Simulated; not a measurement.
# Cr3O8K, a composed functional: a self-consistent calculation at fixed positions

Program: an electronic-structure code (development build), plane waves with its own PAW datasets. The cell matches entry 1527895 of the Crystallography Open Database, at 1.038 times its volume per atom.

## Input

Lengths are in Å, energies in eV and positions fractional. Keys for the starting density, mixing and convergence are left out.

```yaml
crystal:
  lattice:
    - [4.33847607, 2.76913233, 0.0]
    - [4.33847607, -2.76913233, 0.0]
    - [0.6750608, 0.0, -7.71599741]
  atoms:
    - { symbol: Cr, position: [0.62, 0.62, 0.71], spin: 3.0 }
    - { symbol: Cr, position: [0.38, 0.38, 0.29], spin: 3.0 }
    - { symbol: O, position: [0.22, 0.22, 0.46] }
    - { symbol: O, position: [0.78, 0.78, 0.54] }
    - { symbol: Cr, position: [0.0, 0.0, 0.5], spin: -3.0 }
    - { symbol: K, position: [0.0, 0.0, 0.0] }
    - { symbol: O, position: [0.27, 0.77, 0.68] }
    - { symbol: O, position: [0.23, 0.73, 0.32] }
    - { symbol: O, position: [0.73, 0.23, 0.32] }
    - { symbol: O, position: [0.77, 0.27, 0.68] }
    - { symbol: O, position: [0.69, 0.69, 0.9] }
    - { symbol: O, position: [0.31, 0.31, 0.1] }
kpoints:
  mp_grid: { grid: [4, 4, 3], shift: [0.5, 0.5, 0.0] }
magnetization:
  spin_polarized: true
scf:
  occupations: { method: cold, width: 0.0514 }
hamiltonian:
  pseudopotentials: { kind: paw }
  xc:
    exchange: { pbe: { weight: 1.0, kappa: 1.253, mu: 0.1624 } }
    correlation: { lyp: 1.0 }
basis:
  ecutwfc: 420
```

## Result

- Free energy: -16128.8224 eV per cell, -1344.0685 eV per atom (its zero depends on the PAW datasets)
- Energy extrapolated to zero smearing: -16128.8224 eV per cell
- Valence electrons: 99
- k-points at the start of the run: 16
- Spin: collinear
- Total spin moment of the cell: about -3.0 μB

Electrons near each atom are the smooth valence density's integral over a sphere (radii in Å: Cr 1.40, O 0.95, K 1.40). The spheres may overlap, only waves up to 11 Å⁻¹ are summed, and the values aren't ionic charges. The spin moments are the program's own, from other spheres that don't overlap.

| Atom | Electrons | Spin moment, μB |
|---|---|---|
| Cr 1 | 16.13 | -0.22 |
| Cr 2 | 16.13 | -0.22 |
| O 3 | 5.60 | 0.08 |
| O 4 | 5.60 | 0.08 |
| Cr 5 | 14.11 | -2.04 |
| K 6 | 7.82 | 0.00 |
| O 7 | 5.72 | -0.01 |
| O 8 | 5.72 | -0.01 |
| O 9 | 5.72 | -0.01 |
| O 10 | 5.72 | -0.01 |
| O 11 | 5.62 | -0.01 |
| O 12 | 5.62 | -0.01 |

Long-wave Fourier components of the smooth valence density, as its integral over the cell times exp(-iG·r), in electrons:

| h k l | d, Å | Re | Im |
|---|---|---|---|
| 0 0 1 | 7.716 | -23.0 | 0.00 |
| 0 1 0 | 4.663 | -0.34 | 0.00 |
| 1 0 0 | 4.663 | -0.34 | 0.00 |
| 1 1 0 | 4.322 | 21.7 | 0.00 |
| 0 1 1 | 4.077 | -27.9 | 0.00 |
| 1 0 1 | 4.077 | -27.9 | 0.00 |
| 1 1 1 | 3.919 | 18.1 | 0.00 |
| 0 1 -1 | 3.910 | 16.5 | 0.00 |
| 1 0 -1 | 3.910 | 16.5 | 0.00 |
| 0 0 2 | 3.858 | -2.72 | 0.00 |
| 1 1 -1 | 3.638 | -36.8 | 0.00 |
| 0 1 2 | 3.044 | 29.0 | 0.00 |
| 1 0 2 | 3.044 | 29.0 | 0.00 |
| 1 1 2 | 3.011 | -11.9 | 0.00 |

This state isn't known to be the ground state.
